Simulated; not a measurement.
# SnMnNi2, PBE with spin-orbit coupling: a self-consistent calculation at fixed positions

Program: an electronic-structure code (development build), plane waves with its own PAW datasets. The cell is a known structure type with other elements put in, at an estimated volume. It was generated, and needn't be a real material.

## Input

Lengths are in Å, energies in eV and positions fractional. Keys for the starting density, mixing and convergence are left out.

```yaml
crystal:
  lattice:
    - [0.0, 3.007297, 3.007297]
    - [3.007297, 0.0, 3.007297]
    - [3.007297, 3.007297, 0.0]
  atoms:
    - { symbol: Sn, position: [0.5, 0.5, 0.5] }
    - { symbol: Mn, position: [0.0, 0.0, 0.0] }
    - { symbol: Ni, position: [0.25, 0.25, 0.25] }
    - { symbol: Ni, position: [0.75, 0.75, 0.75] }
kpoints:
  mp_grid: { grid: [5, 5, 5], shift: [0.0, 0.0, 0.0] }
magnetization:
  noncollinear: true
  spin_orbit: true
scf:
  occupations: { method: fermi_dirac }
hamiltonian:
  pseudopotentials: { kind: paw_fr }
  xc: pbe
basis:
  ecutwfc: 420
```

## Result

- Free energy: -21604.7519 eV per cell, -5401.1880 eV per atom (its zero depends on the PAW datasets)
- Energy extrapolated to zero smearing: -21604.6004 eV per cell
- Valence electrons: 65
- k-points at the start of the run: 10
- Spin: spinor wavefunctions, with every site's spin moment under 0.01 μB

Electrons near each atom are the smooth valence density's integral over a sphere (radii in Å: Sn 1.40, Mn 1.40, Ni 1.38). The spheres may overlap, only waves up to 11 Å⁻¹ are summed, and the values aren't ionic charges.

| Atom | Electrons |
|---|---|
| Sn 1 | 12.61 |
| Mn 2 | 14.56 |
| Ni 3 | 17.83 |
| Ni 4 | 17.83 |

Long-wave Fourier components of the smooth valence density, as its integral over the cell times exp(-iG·r), in electrons:

| h k l | d, Å | Re | Im |
|---|---|---|---|
| 0 1 0 | 3.473 | 2.16 | 0.00 |
| 1 0 0 | 3.473 | 2.16 | 0.00 |
| 0 0 1 | 3.473 | 2.16 | 0.00 |
| 1 1 1 | 3.473 | 2.16 | 0.00 |
| 0 1 1 | 3.007 | -8.72 | 0.00 |
| 1 0 1 | 3.007 | -8.72 | 0.00 |
| 1 1 0 | 3.007 | -8.72 | 0.00 |
| 0 1 -1 | 2.127 | 35.6 | 0.00 |
| 1 0 -1 | 2.127 | 35.6 | 0.00 |
| 1 1 2 | 2.127 | 35.6 | 0.00 |
| 1 2 1 | 2.127 | 35.6 | 0.00 |
| 1 -1 0 | 2.127 | 35.6 | 0.00 |
| 2 1 1 | 2.127 | 35.6 | 0.00 |
| 1 1 -1 | 1.813 | 2.18 | 0.00 |

A later search on this cell and these settings reached a state 332 meV per atom lower, so the state above isn't the ground state.
